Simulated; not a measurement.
# CuLuO2, r2SCANh: a self-consistent calculation at fixed positions

Program: an electronic-structure code (development build), plane waves with its own PAW datasets. The cell is a known structure type with other elements put in, then strained and with its atoms displaced. It was generated, and needn't be a real material.

## Input

Lengths are in Å, energies in eV and positions fractional. Keys for the starting density, mixing and convergence are left out.

```yaml
crystal:
  lattice:
    - [1.782191, 3.107165, -0.025679]
    - [-1.672917, 3.044076, -0.039467]
    - [-0.014977, -2.108921, 5.569822]
  atoms:
    - { symbol: Cu, position: [0.057668, 0.094449, 0.036267], spin: 1.0 }
    - { symbol: Lu, position: [0.537455, 0.454891, 0.509075] }
    - { symbol: O, position: [0.152358, 0.051592, 0.292327] }
    - { symbol: O, position: [0.956111, 0.881931, 0.65188] }
kpoints:
  mp_grid: { grid: [4, 4, 2], shift: [0, 0, 0] }
magnetization:
  spin_polarized: true
scf:
  occupations: { method: fermi_dirac, width: 0.0635 }
hamiltonian:
  pseudopotentials: { kind: paw }
  xc: r2scanh
basis:
  ecutwfc: 500
```

## Result

The hybrid ran on the mesh above. Its free energy and density were then corrected to a 6×6×3 mesh, by adding the change that an r2SCAN run showed between the two meshes.

- Free energy: -22511.7744 eV per cell, -5627.9436 eV per atom (its zero depends on the PAW datasets)
- Valence electrons: 56
- k-points at the start of the run: 20
- Spin: collinear, with every site's spin moment under 0.01 μB

Electrons near each atom are the smooth valence density's integral over a sphere (radii in Å: Cu 1.40, Lu 1.40, O 0.95). The spheres may overlap, only waves up to 11 Å⁻¹ are summed, and the values aren't ionic charges.

| Atom | Electrons |
|---|---|
| Cu 1 | 19.92 |
| Lu 2 | 23.15 |
| O 3 | 6.07 |
| O 4 | 5.82 |

Long-wave Fourier components of the smooth valence density, as its integral over the cell times exp(-iG·r), in electrons:

| h k l | d, Å | Re | Im |
|---|---|---|---|
| 0 0 1 | 5.547 | -9.59 | -3.57 |
| 1 1 -1 | 3.034 | -0.62 | -13.4 |
| 1 0 0 | 3.006 | 3.88 | -3.64 |
| 0 1 0 | 2.911 | 3.18 | -11.1 |
| 1 0 -1 | 2.873 | 31.9 | -5.67 |
| 1 1 0 | 2.863 | 28.5 | -11.2 |
| 0 1 -1 | 2.809 | 29.5 | 0.49 |
| 0 0 2 | 2.773 | 23.9 | -10.0 |
| 1 1 -2 | 2.498 | 20.0 | -0.35 |
| 1 0 1 | 2.460 | 18.7 | -10.6 |
| 0 1 1 | 2.395 | 17.4 | -8.47 |
| 1 0 -2 | 2.256 | -6.97 | 7.30 |
| 1 1 1 | 2.234 | -16.5 | -11.6 |
| 0 1 -2 | 2.234 | -7.18 | -6.20 |

This state isn't known to be the ground state.
